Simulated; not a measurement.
# CoTiO3, a composed functional: a self-consistent calculation at fixed positions

Program: an electronic-structure code (development build), plane waves with its own PAW datasets. The cell is a known structure type with other elements put in, at an estimated volume. It was generated, and needn't be a real material.

## Input

Lengths are in Å, energies in eV and positions fractional. Keys for the starting density, mixing and convergence are left out.

```yaml
crystal:
  lattice:
    - [3.420238, 0.0, 0.0]
    - [0.0, 3.420238, 0.0]
    - [0.0, 0.0, 3.420238]
  atoms:
    - { symbol: Co, position: [0.0, 0.0, 0.0], spin: 3.0 }
    - { symbol: Ti, position: [0.5, 0.5, 0.5], spin: -1.0 }
    - { symbol: O, position: [0.0, 0.0, 0.5] }
    - { symbol: O, position: [0.5, 0.0, 0.0] }
    - { symbol: O, position: [0.0, 0.5, 0.0] }
kpoints:
  mp_grid: { grid: [5, 5, 5], shift: [0, 0, 0] }
magnetization:
  spin_polarized: true
scf:
  occupations: { method: fermi_dirac }
hamiltonian:
  pseudopotentials: { kind: paw }
  xc:
    exchange: hjs_pbesol
    correlation: pbesol
    exx: { coeff: 0.313, omega: 0.153 }
basis:
  ecutwfc: 420
```

## Result

- Free energy: -9273.7075 eV per cell, -1854.7415 eV per atom (its zero depends on the PAW datasets)
- Energy extrapolated to zero smearing: -9273.7072 eV per cell
- Valence electrons: 47
- k-points at the start of the run: 10
- Spin: collinear
- Total spin moment of the cell: about -1.0 μB

Electrons near each atom are the smooth valence density's integral over a sphere (radii in Å: Co 1.39, Ti 1.40, O 0.95). The spheres may overlap, only waves up to 11 Å⁻¹ are summed, and the values aren't ionic charges. The spin moments are the program's own, from other spheres that don't overlap.

| Atom | Electrons | Spin moment, μB |
|---|---|---|
| Co 1 | 20.99 | 0.00 |
| Ti 2 | 10.42 | -0.87 |
| O 3 | 5.98 | -0.01 |
| O 4 | 5.98 | -0.01 |
| O 5 | 5.98 | 0.02 |

Long-wave Fourier components of the smooth valence density, as the integral over the cell of the density times exp(-iG·r), in electrons:

| h k l | d, Å | Re | Im |
|---|---|---|---|
| 0 0 1 | 3.420 | 10.3 | 0.00 |
| 0 1 0 | 3.420 | 10.2 | 0.00 |
| 1 0 0 | 3.420 | 10.3 | 0.00 |
| 0 1 1 | 2.418 | 13.1 | 0.00 |
| 0 1 -1 | 2.418 | 13.1 | 0.00 |
| 1 0 1 | 2.418 | 13.0 | 0.00 |
| 1 0 -1 | 2.418 | 13.0 | 0.00 |
| 1 1 0 | 2.418 | 13.1 | 0.00 |
| 1 -1 0 | 2.418 | 13.1 | 0.00 |
| 1 1 1 | 1.975 | -4.27 | 0.00 |
| 1 1 -1 | 1.975 | -4.27 | 0.00 |
| 1 -1 1 | 1.975 | -4.27 | 0.00 |
| 1 -1 -1 | 1.975 | -4.27 | 0.00 |
| 0 0 2 | 1.710 | 19.2 | 0.00 |

This state isn't known to be the ground state. A hybrid can settle in a wrong state on a partly filled d or f shell, so these values are doubtful.
